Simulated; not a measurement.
# Te4Mn4P2LaNi2, LDA: a self-consistent calculation at fixed positions

Program: an electronic-structure code (development build), plane waves with its own PAW datasets. The cell is a stack of two films. It was generated, and needn't be a real material.

## Input

Lengths are in Å, energies in eV and positions fractional. Keys for the starting density, mixing and convergence are left out.

```yaml
crystal:
  lattice:
    - [8.057816, 0.022821, 0.022853]
    - [-1.059941, 4.035205, 0.00774]
    - [0.028392, 0.026887, 10.113486]
  atoms:
    - { symbol: Te, position: [0.050425, 0.374532, 0.116482] }
    - { symbol: Te, position: [0.844958, 0.735548, 0.438586] }
    - { symbol: Te, position: [0.602005, 0.608509, 0.058632] }
    - { symbol: Te, position: [0.3304, 0.983288, 0.400501] }
    - { symbol: Mn, position: [0.719089, 0.182816, 0.287236] }
    - { symbol: Mn, position: [0.494093, 0.53756, 0.576647] }
    - { symbol: Mn, position: [0.309996, 0.996408, 0.103504] }
    - { symbol: Mn, position: [0.104871, 0.370605, 0.442743] }
    - { symbol: P, position: [0.978092, 0.80732, 0.855721] }
    - { symbol: P, position: [0.4148, 0.572327, 0.793544] }
    - { symbol: La, position: [0.711771, 0.236298, 0.823347] }
    - { symbol: Ni, position: [0.121936, 0.401678, 0.762943] }
    - { symbol: Ni, position: [0.304601, 0.021469, 0.87974] }
kpoints:
  mp_grid: { grid: [3, 5, 2], shift: [0.5, 0.5, 0.0] }
magnetization:
  spin_polarized: false
scf:
  occupations: { method: gaussian, width: 0.0251 }
  lower_state_search: "off"
hamiltonian:
  pseudopotentials: { kind: paw }
  xc: lda
basis:
  ecutwfc: 420
```

## Result

- Free energy: -61738.1380 eV per cell, -4749.0875 eV per atom (its zero depends on the PAW datasets)
- Energy extrapolated to zero smearing: -61738.1293 eV per cell
- Valence electrons: 181
- k-points at the start of the run: 16
- Spin: not polarised

Electrons near each atom are the smooth valence density's integral over a sphere (radii in Å: Te 1.40, Mn 1.40, P 1.39, La 1.40, Ni 1.38). The spheres may overlap, only waves up to 11 Å⁻¹ are summed, and the values aren't ionic charges.

| Atom | Electrons |
|---|---|
| Te 1 | 13.93 |
| Te 2 | 14.02 |
| Te 3 | 14.03 |
| Te 4 | 14.02 |
| Mn 5 | 13.94 |
| Mn 6 | 14.09 |
| Mn 7 | 14.10 |
| Mn 8 | 14.03 |
| P 9 | 4.31 |
| P 10 | 4.60 |
| La 11 | 8.21 |
| Ni 12 | 17.37 |
| Ni 13 | 17.58 |

Long-wave Fourier components of the smooth valence density, as its integral over the cell times exp(-iG·r), in electrons:

| h k l | d, Å | Re | Im |
|---|---|---|---|
| 0 0 1 | 10.113 | 3.54 | -4.97 |
| 1 0 0 | 7.799 | -2.51 | -25.7 |
| 1 0 1 | 6.196 | 10.4 | -12.3 |
| 1 0 -1 | 6.156 | -22.8 | -8.08 |
| 0 0 2 | 5.057 | 10.1 | 20.7 |
| 1 0 2 | 4.256 | -6.65 | 7.29 |
| 1 0 -2 | 4.230 | -14.6 | -14.8 |
| 0 1 0 | 4.038 | -8.19 | -17.6 |
| 1 -1 0 | 4.022 | -6.11 | -0.23 |
| 2 0 0 | 3.900 | -14.9 | -9.41 |
| 0 1 1 | 3.757 | 13.2 | -20.1 |
| 0 1 -1 | 3.743 | 14.2 | 9.82 |
| 1 -1 -1 | 3.740 | -3.15 | -23.6 |
| 1 -1 1 | 3.735 | -16.2 | 0.03 |

This state isn't known to be the ground state.
